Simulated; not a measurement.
# Cu2F6, PBE +U: a self-consistent calculation at fixed positions

Program: an electronic-structure code (development build), plane waves with its own PAW datasets. The cell is a known structure type with other elements put in, at an estimated volume. It was generated, and needn't be a real material.

## Input

Lengths are in Å, energies in eV and positions fractional. Keys for the starting density, mixing and convergence are left out.

```yaml
crystal:
  lattice:
    - [0.0, 3.66699438, 3.66699438]
    - [3.66699438, 0.0, 3.66699438]
    - [3.66699438, 3.66699438, 0.0]
  atoms:
    - { symbol: Cu, position: [0.0, 0.0, 0.0], spin: 2.0 }
    - { symbol: Cu, position: [0.5, 0.5, 0.5], spin: 2.0 }
    - { symbol: F, position: [0.75, 0.25, 0.25] }
    - { symbol: F, position: [0.25, 0.75, 0.75] }
    - { symbol: F, position: [0.25, 0.75, 0.25] }
    - { symbol: F, position: [0.75, 0.25, 0.75] }
    - { symbol: F, position: [0.25, 0.25, 0.75] }
    - { symbol: F, position: [0.75, 0.75, 0.25] }
kpoints:
  mp_grid: { grid: [4, 4, 4], shift: [0.0, 0.0, 0.0] }
magnetization:
  spin_polarized: true
scf:
  occupations: { method: fermi_dirac, width: 0.0261 }
hamiltonian:
  pseudopotentials: { kind: paw }
  xc: pbe
  hubbard:
    projectors: all-electron-ortho-atomic
    sites: [{ species: Cu, l: d, u_eff: 6.87 }]
basis:
  ecutwfc: 420
```

## Result

- Free energy: -18089.6977 eV per cell, -2261.2122 eV per atom (its zero depends on the PAW datasets)
- Energy extrapolated to zero smearing: -18089.6977 eV per cell
- Valence electrons: 80
- k-points at the start of the run: 36 (the crystal's symmetry wasn't imposed)
- Spin: collinear
- Total spin moment of the cell: about 0.0 μB

Electrons near each atom are the smooth valence density's integral over a sphere (radii in Å: Cu 1.40, F 0.96). The spheres may overlap, only waves up to 11 Å⁻¹ are summed, and the values aren't ionic charges. The spin moments are the program's own, from other spheres that don't overlap.

| Atom | Electrons | Spin moment, μB |
|---|---|---|
| Cu 1 | 20.18 | 1.06 |
| Cu 2 | 20.18 | -1.06 |
| F 3 | 6.74 | 0.00 |
| F 4 | 6.74 | 0.00 |
| F 5 | 6.74 | 0.00 |
| F 6 | 6.74 | 0.00 |
| F 7 | 6.74 | 0.00 |
| F 8 | 6.74 | 0.00 |

Long-wave Fourier components of the smooth valence density, as its integral over the cell times exp(-iG·r), in electrons:

| h k l | d, Å | Re | Im |
|---|---|---|---|
| 0 1 1 | 3.667 | 42.4 | 0.00 |
| 1 0 1 | 3.667 | 42.4 | 0.00 |
| 1 1 0 | 3.667 | 42.4 | 0.00 |
| 1 1 2 | 2.593 | 16.5 | 0.00 |
| 1 2 1 | 2.593 | 16.5 | 0.00 |
| 1 -1 0 | 2.593 | 16.5 | 0.00 |
| 2 1 1 | 2.593 | 16.5 | 0.00 |
| 0 1 -1 | 2.593 | 16.5 | 0.00 |
| 1 0 -1 | 2.593 | 16.5 | 0.00 |
| 0 0 2 | 2.117 | -1.78 | 0.00 |
| 0 2 0 | 2.117 | -1.78 | 0.00 |
| 2 0 0 | 2.117 | -1.78 | 0.00 |
| 2 2 2 | 2.117 | -1.78 | 0.00 |
| 0 2 2 | 1.833 | 42.5 | 0.00 |

This state isn't known to be the ground state.
